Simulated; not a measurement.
# F14I2, a composed functional: a self-consistent calculation at fixed positions

Program: an electronic-structure code (development build), plane waves with its own PAW datasets. The cell is strained, with displaced atoms. It was generated, and needn't be a real material.

## Input

Lengths are in Å, energies in eV and positions fractional. Keys for the starting density, mixing and convergence are left out.

```yaml
crystal:
  lattice:
    - [-8.603173, 0.00778, 0.030775]
    - [-0.006862, -4.368716, 3.015442]
    - [-0.014758, 4.346285, 2.983037]
  atoms:
    - { symbol: F, position: [0.926724, 0.185517, 0.347903] }
    - { symbol: F, position: [0.061597, 0.343753, 0.16027] }
    - { symbol: F, position: [0.569134, 0.671145, 0.83283] }
    - { symbol: F, position: [0.426071, 0.847388, 0.672095] }
    - { symbol: I, position: [0.008164, 0.985274, 0.003927] }
    - { symbol: I, position: [0.500144, 0.501147, 0.509976] }
    - { symbol: F, position: [0.168925, 0.911833, 0.166983] }
    - { symbol: F, position: [0.834492, 0.149236, 0.919162] }
    - { symbol: F, position: [0.316477, 0.405731, 0.658143] }
    - { symbol: F, position: [0.669739, 0.653695, 0.416011] }
    - { symbol: F, position: [0.001738, 0.300525, 0.296377] }
    - { symbol: F, position: [0.493517, 0.807172, 0.805116] }
    - { symbol: F, position: [0.888874, 0.920204, 0.256302] }
    - { symbol: F, position: [0.114133, 0.261803, 0.938396] }
    - { symbol: F, position: [0.623246, 0.443293, 0.777006] }
    - { symbol: F, position: [0.380601, 0.774258, 0.432227] }
kpoints:
  mp_grid: { grid: [2, 4, 4], shift: [0.5, 0.0, 0.0] }
magnetization:
  spin_polarized: false
scf:
  occupations: { method: fermi_dirac }
  lower_state_search: "off"
hamiltonian:
  pseudopotentials: { kind: paw }
  xc: { exchange: r2scan, correlation: pbe }
basis:
  ecutwfc: 500
```

## Result

- Free energy: -26233.1999 eV per cell, -1639.5750 eV per atom (its zero depends on the PAW datasets)
- Energy extrapolated to zero smearing: -26233.1746 eV per cell
- Valence electrons: 132
- k-points at the start of the run: 16
- Spin: not polarised

Electrons near each atom are the smooth valence density's integral over a sphere (radii in Å: F 0.96, I 1.40). The spheres may overlap, only waves up to 11 Å⁻¹ are summed, and the values aren't ionic charges.

| Atom | Electrons |
|---|---|
| F 1 | 9.08 |
| F 2 | 9.86 |
| F 3 | 9.41 |
| F 4 | 9.43 |
| I 5 | 17.75 |
| I 6 | 17.64 |
| F 7 | 6.92 |
| F 8 | 6.86 |
| F 9 | 6.81 |
| F 10 | 6.86 |
| F 11 | 10.80 |
| F 12 | 10.47 |
| F 13 | 7.26 |
| F 14 | 7.72 |
| F 15 | 7.49 |
| F 16 | 7.44 |

Long-wave Fourier components of the smooth valence density, as its integral over the cell times exp(-iG·r), in electrons:

| h k l | d, Å | Re | Im |
|---|---|---|---|
| 1 0 0 | 8.603 | 1.35 | -1.19 |
| 0 1 0 | 4.958 | 0.24 | 1.54 |
| 0 0 1 | 4.924 | 0.86 | 0.30 |
| 0 1 -1 | 4.357 | 36.9 | 1.40 |
| 1 1 0 | 4.305 | 35.2 | -37.7 |
| 2 0 0 | 4.301 | 40.8 | -0.48 |
| 1 -1 0 | 4.287 | 35.0 | 34.1 |
| 1 0 1 | 4.286 | 37.2 | -37.5 |
| 1 0 -1 | 4.261 | 36.3 | 37.8 |
| 1 -1 1 | 3.890 | 0.99 | 0.32 |
| 1 1 -1 | 3.884 | -1.09 | 1.56 |
| 2 1 0 | 3.257 | -1.67 | 17.7 |
| 2 0 1 | 3.251 | 4.24 | -18.2 |
| 2 -1 0 | 3.241 | 3.61 | 16.0 |

This state isn't known to be the ground state.
